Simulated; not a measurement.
# SrCd2P2, r2SCAN: a self-consistent calculation at fixed positions

Program: an electronic-structure code (development build), plane waves with its own PAW datasets. The cell is a known structure type with other elements put in, at an estimated volume. It was generated, and needn't be a real material.

## Input

Lengths are in Å, energies in eV and positions fractional. Keys for the starting density, mixing and convergence are left out.

```yaml
crystal:
  lattice:
    - [2.25277, 3.901908, 0.0]
    - [-2.25277, 3.901908, 0.0]
    - [0.0, 0.0, 7.484036]
  atoms:
    - { symbol: Sr, position: [0.0, 0.0, 0.0] }
    - { symbol: Cd, position: [0.3333, 0.3334, 0.6308] }
    - { symbol: Cd, position: [0.6667, 0.6666, 0.3692] }
    - { symbol: P, position: [0.3333, 0.3334, 0.2508] }
    - { symbol: P, position: [0.6667, 0.6666, 0.7492] }
kpoints:
  mp_grid: { grid: [5, 5, 3], shift: [0.0, 0.0, 0.5] }
magnetization:
  spin_polarized: false
scf:
  occupations: { method: methfessel_paxton, width: 0.0195 }
  lower_state_search: "off"
hamiltonian:
  pseudopotentials: { kind: paw }
  xc: r2scan
basis:
  ecutwfc: 500
```

## Result

- Free energy: -21613.3486 eV per cell, -4322.6697 eV per atom (its zero depends on the PAW datasets)
- Energy extrapolated to zero smearing: -21613.3486 eV per cell
- Valence electrons: 60
- k-points at the start of the run: 24
- Spin: not polarised

Electrons near each atom are the smooth valence density's integral over a sphere (radii in Å: Sr 1.40, Cd 1.40, P 1.39). The spheres may overlap, only waves up to 11 Å⁻¹ are summed, and the values aren't ionic charges.

| Atom | Electrons |
|---|---|
| Sr 1 | 7.98 |
| Cd 2 | 18.65 |
| Cd 3 | 18.65 |
| P 4 | 4.40 |
| P 5 | 4.40 |

Long-wave Fourier components of the smooth valence density, as its integral over the cell times exp(-iG·r), in electrons:

| h k l | d, Å | Re | Im |
|---|---|---|---|
| 0 0 1 | 7.484 | -16.8 | 0.00 |
| 0 1 0 | 3.902 | -12.4 | 0.00 |
| 1 1 0 | 3.902 | -12.4 | 0.00 |
| 1 0 0 | 3.902 | -12.4 | 0.00 |
| 0 0 2 | 3.742 | -1.88 | 0.00 |
| 0 1 1 | 3.460 | 29.7 | 0.00 |
| 0 1 -1 | 3.460 | 0.90 | 0.00 |
| 1 1 1 | 3.460 | 0.88 | 0.00 |
| 1 1 -1 | 3.460 | 29.7 | 0.00 |
| 1 0 1 | 3.460 | 29.7 | 0.00 |
| 1 0 -1 | 3.460 | 0.88 | 0.00 |
| 0 1 2 | 2.701 | -15.2 | 0.00 |
| 0 1 -2 | 2.701 | 27.9 | 0.00 |
| 1 1 2 | 2.701 | 27.9 | 0.00 |

This state isn't known to be the ground state.
